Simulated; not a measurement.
# Al2HgSe4, a composed functional: a self-consistent calculation at fixed positions

Program: an electronic-structure code (development build), plane waves with its own PAW datasets. The cell is strained, with displaced atoms. It was generated, and needn't be a real material.

## Input

Lengths are in Å, energies in eV and positions fractional. Keys for the starting density, mixing and convergence are left out.

```yaml
crystal:
  lattice:
    - [0.05368, 5.612649, 0.116316]
    - [5.62421, 0.05368, -0.009636]
    - [2.84801, 2.723736, -5.276567]
  atoms:
    - { symbol: Al, position: [0.754347, 0.253798, 0.493099] }
    - { symbol: Hg, position: [0.002067, 0.000103, 0.004646] }
    - { symbol: Se, position: [0.40335, 0.413529, 0.72367] }
    - { symbol: Se, position: [0.582326, 0.124274, 0.277957] }
    - { symbol: Se, position: [0.86762, 0.866856, 0.721551] }
    - { symbol: Se, position: [0.133703, 0.605061, 0.276205] }
    - { symbol: Al, position: [0.506431, 0.494357, 0.990021] }
kpoints:
  mp_grid: { grid: [2, 2, 2], shift: [0, 0, 0] }
magnetization:
  spin_polarized: false
scf:
  occupations: { method: methfessel_paxton, width: 0.0315 }
hamiltonian:
  pseudopotentials: { kind: paw }
  xc: { exchange: pbe, correlation: pbe, exx: { coeff: 0.291 } }
basis:
  ecutwfc: 420
```

## Result

The hybrid ran on the mesh above. Its free energy and density were then corrected to a 4×4×4 mesh, by adding the change that a PBE run showed between the two meshes.

- Free energy: -36778.3188 eV per cell, -5254.0455 eV per atom (its zero depends on the PAW datasets)
- Valence electrons: 90
- k-points at the start of the run: 8
- Spin: not polarised

Electrons near each atom are the smooth valence density's integral over a sphere (radii in Å: Al 1.40, Hg 1.40, Se 1.40). The spheres may overlap, only waves up to 11 Å⁻¹ are summed, and the values aren't ionic charges.

| Atom | Electrons |
|---|---|
| Al 1 | 2.39 |
| Hg 2 | 18.67 |
| Se 3 | 15.24 |
| Se 4 | 15.25 |
| Se 5 | 15.24 |
| Se 6 | 15.20 |
| Al 7 | 2.44 |

Long-wave Fourier components of the smooth valence density, as its integral over the cell times exp(-iG·r), in electrons:

| h k l | d, Å | Re | Im |
|---|---|---|---|
| 0 0 1 | 5.327 | 7.36 | -0.45 |
| 1 0 0 | 5.049 | 10.3 | 0.26 |
| 0 1 1 | 4.981 | 11.1 | -0.92 |
| 0 1 0 | 4.965 | 11.3 | 0.29 |
| 1 0 1 | 4.880 | 10.1 | -1.54 |
| 1 1 1 | 4.010 | 15.8 | -0.79 |
| 1 -1 0 | 3.933 | 15.4 | -0.55 |
| 1 1 0 | 3.245 | 14.2 | 44.2 |
| 1 -1 -1 | 3.213 | 15.8 | -44.2 |
| 1 1 2 | 3.163 | 14.3 | -44.4 |
| 1 -1 1 | 3.117 | 12.3 | 43.1 |
| 1 0 -1 | 3.058 | 17.4 | -0.68 |
| 0 1 2 | 3.008 | 16.5 | -2.16 |
| 0 1 -1 | 2.997 | 15.8 | 1.55 |

This state isn't known to be the ground state.
